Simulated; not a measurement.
# Eu4Os2, PBE +U: a self-consistent calculation at fixed positions

Program: an electronic-structure code (development build), plane waves with its own PAW datasets. The cell is a known structure type with other elements put in, at an estimated volume. It was generated, and needn't be a real material.

## Input

Lengths are in Å, energies in eV and positions fractional. Keys for the starting density, mixing and convergence are left out.

```yaml
crystal:
  lattice:
    - [0.0, 6.84066099, 0.0]
    - [-3.94945841, 4.56043728, 6.85467566]
    - [0.0, 4.56043728, 6.85467566]
  atoms:
    - { symbol: Eu, position: [0.4722, 0.0, 0.7917] }
    - { symbol: Eu, position: [0.9722, 0.5, 0.2917] }
    - { symbol: Eu, position: [0.0278, 0.5, 0.7083] }
    - { symbol: Eu, position: [0.5278, 0.0, 0.2083] }
    - { symbol: Os, position: [0.0, 0.0, 0.0] }
    - { symbol: Os, position: [0.5, 0.5, 0.5] }
kpoints:
  mp_grid: { grid: [3, 5, 5], shift: [0.5, 0.0, 0.0] }
magnetization:
  spin_polarized: true
scf:
  occupations: { method: cold, width: 0.198 }
hamiltonian:
  pseudopotentials: { kind: paw }
  xc: pbe
  hubbard:
    projectors: atomic
    sites:
      - { species: Eu, l: f, u_eff: 6.4 }
      - { species: Os, l: d, u_eff: 2.55 }
basis:
  ecutwfc: 420
```

## Result

- Free energy: -57824.7431 eV per cell, -9637.4572 eV per atom (its zero depends on the PAW datasets)
- Energy extrapolated to zero smearing: -57824.7502 eV per cell
- Valence electrons: 100
- k-points at the start of the run: 24
- Spin: collinear
- Total spin moment of the cell: about 27.4 μB

Electrons near each atom are the smooth valence density's integral over a sphere (radii in Å: Eu 1.40, Os 1.40). The spheres may overlap, only waves up to 11 Å⁻¹ are summed, and the values aren't ionic charges. The spin moments are the program's own, from other spheres that don't overlap.

| Atom | Electrons | Spin moment, μB |
|---|---|---|
| Eu 1 | 15.16 | 6.77 |
| Eu 2 | 15.16 | 6.77 |
| Eu 3 | 15.16 | 6.77 |
| Eu 4 | 15.16 | 6.77 |
| Os 5 | 15.24 | -0.71 |
| Os 6 | 15.24 | -0.71 |

Long-wave Fourier components of the smooth valence density, as its integral over the cell times exp(-iG·r), in electrons:

| h k l | d, Å | Re | Im |
|---|---|---|---|
| 0 1 1 | 6.855 | 44.6 | 0.00 |
| 0 2 2 | 3.427 | -17.1 | 0.00 |
| 1 0 1 | 3.374 | 16.9 | 0.00 |
| 1 2 1 | 3.374 | 16.9 | 0.00 |
| 2 1 1 | 3.374 | 16.9 | 0.00 |
| 1 1 0 | 3.245 | -21.2 | 0.00 |
| 1 -1 0 | 3.245 | -21.2 | 0.00 |
| 2 2 2 | 3.245 | -21.2 | 0.00 |
| 2 0 0 | 2.848 | 52.6 | 0.00 |
| 1 1 2 | 2.848 | 52.6 | 0.00 |
| 1 3 2 | 2.848 | 52.6 | 0.00 |
| 1 0 -1 | 2.630 | 1.26 | 0.00 |
| 1 -2 -1 | 2.630 | 1.26 | 0.00 |
| 2 3 3 | 2.630 | 1.26 | 0.00 |

This state isn't known to be the ground state.
